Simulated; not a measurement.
# Si8Br2Ce3, r2SCAN: a self-consistent calculation at fixed positions

Program: an electronic-structure code (development build), plane waves with its own PAW datasets. The cell is a known structure type with other elements put in, at an estimated volume. It was generated, and needn't be a real material.

## Input

Lengths are in Å, energies in eV and positions fractional. Keys for the starting density, mixing and convergence are left out.

```yaml
crystal:
  lattice:
    - [4.362198, 0.0, 0.0]
    - [2.181099, -13.858549, 0.0]
    - [0.0, 0.0, -4.46215]
  atoms:
    - { symbol: Si, position: [0.4077, 0.1846, 0.0] }
    - { symbol: Si, position: [0.5923, 0.8154, 0.0] }
    - { symbol: Si, position: [0.4534, 0.0932, 0.5] }
    - { symbol: Si, position: [0.5466, 0.9068, 0.5] }
    - { symbol: Si, position: [0.224, 0.552, 0.0] }
    - { symbol: Si, position: [0.776, 0.448, 0.0] }
    - { symbol: Br, position: [0.1335, 0.733, 0.0] }
    - { symbol: Br, position: [0.8665, 0.267, 0.0] }
    - { symbol: Ce, position: [0.0, 0.0, 0.0] }
    - { symbol: Si, position: [0.0941, 0.8118, 0.5] }
    - { symbol: Si, position: [0.9059, 0.1882, 0.5] }
    - { symbol: Ce, position: [0.3162, 0.3676, 0.5] }
    - { symbol: Ce, position: [0.6838, 0.6324, 0.5] }
kpoints:
  mp_grid: { grid: [4, 2, 4], shift: [0.5, 0.5, 0.0] }
magnetization:
  spin_polarized: false
scf:
  occupations: { method: fermi_dirac }
  lower_state_search: standard
hamiltonian:
  pseudopotentials: { kind: paw }
  xc: r2scan
basis:
  ecutwfc: 500
```

## Result

- Free energy: -30462.2774 eV per cell, -2343.2521 eV per atom (its zero depends on the PAW datasets)
- Energy extrapolated to zero smearing: -30461.9379 eV per cell
- Valence electrons: 82
- k-points at the start of the run: 12
- Spin: not polarised

Electrons near each atom are the smooth valence density's integral over a sphere (radii in Å: Si 1.40, Br 1.40, Ce 1.40). The spheres may overlap, only waves up to 11 Å⁻¹ are summed, and the values aren't ionic charges.

| Atom | Electrons |
|---|---|
| Si 1 | 3.39 |
| Si 2 | 3.39 |
| Si 3 | 3.33 |
| Si 4 | 3.33 |
| Si 5 | 3.23 |
| Si 6 | 3.23 |
| Br 7 | 6.45 |
| Br 8 | 6.45 |
| Ce 9 | 9.27 |
| Si 10 | 3.38 |
| Si 11 | 3.38 |
| Ce 12 | 9.25 |
| Ce 13 | 9.25 |

Long-wave Fourier components of the smooth valence density, as its integral over the cell times exp(-iG·r), in electrons:

| h k l | d, Å | Re | Im |
|---|---|---|---|
| 0 1 0 | 13.858 | -0.38 | 0.00 |
| 0 2 0 | 6.929 | -4.68 | 0.00 |
| 0 3 0 | 4.620 | 10.5 | 0.00 |
| 0 0 1 | 4.462 | 1.62 | 0.00 |
| 1 0 0 | 4.309 | 3.77 | 0.00 |
| 1 1 0 | 4.309 | 3.77 | 0.00 |
| 0 1 1 | 4.247 | 8.21 | 0.00 |
| 0 1 -1 | 4.247 | 8.21 | 0.00 |
| 1 2 0 | 3.945 | 8.14 | 0.00 |
| 1 -1 0 | 3.945 | 8.13 | 0.00 |
| 0 2 1 | 3.752 | 1.50 | 0.00 |
| 0 2 -1 | 3.752 | 1.50 | 0.00 |
| 0 4 0 | 3.465 | -0.54 | 0.00 |
| 1 3 0 | 3.428 | -5.53 | 0.00 |

This state isn't known to be the ground state.
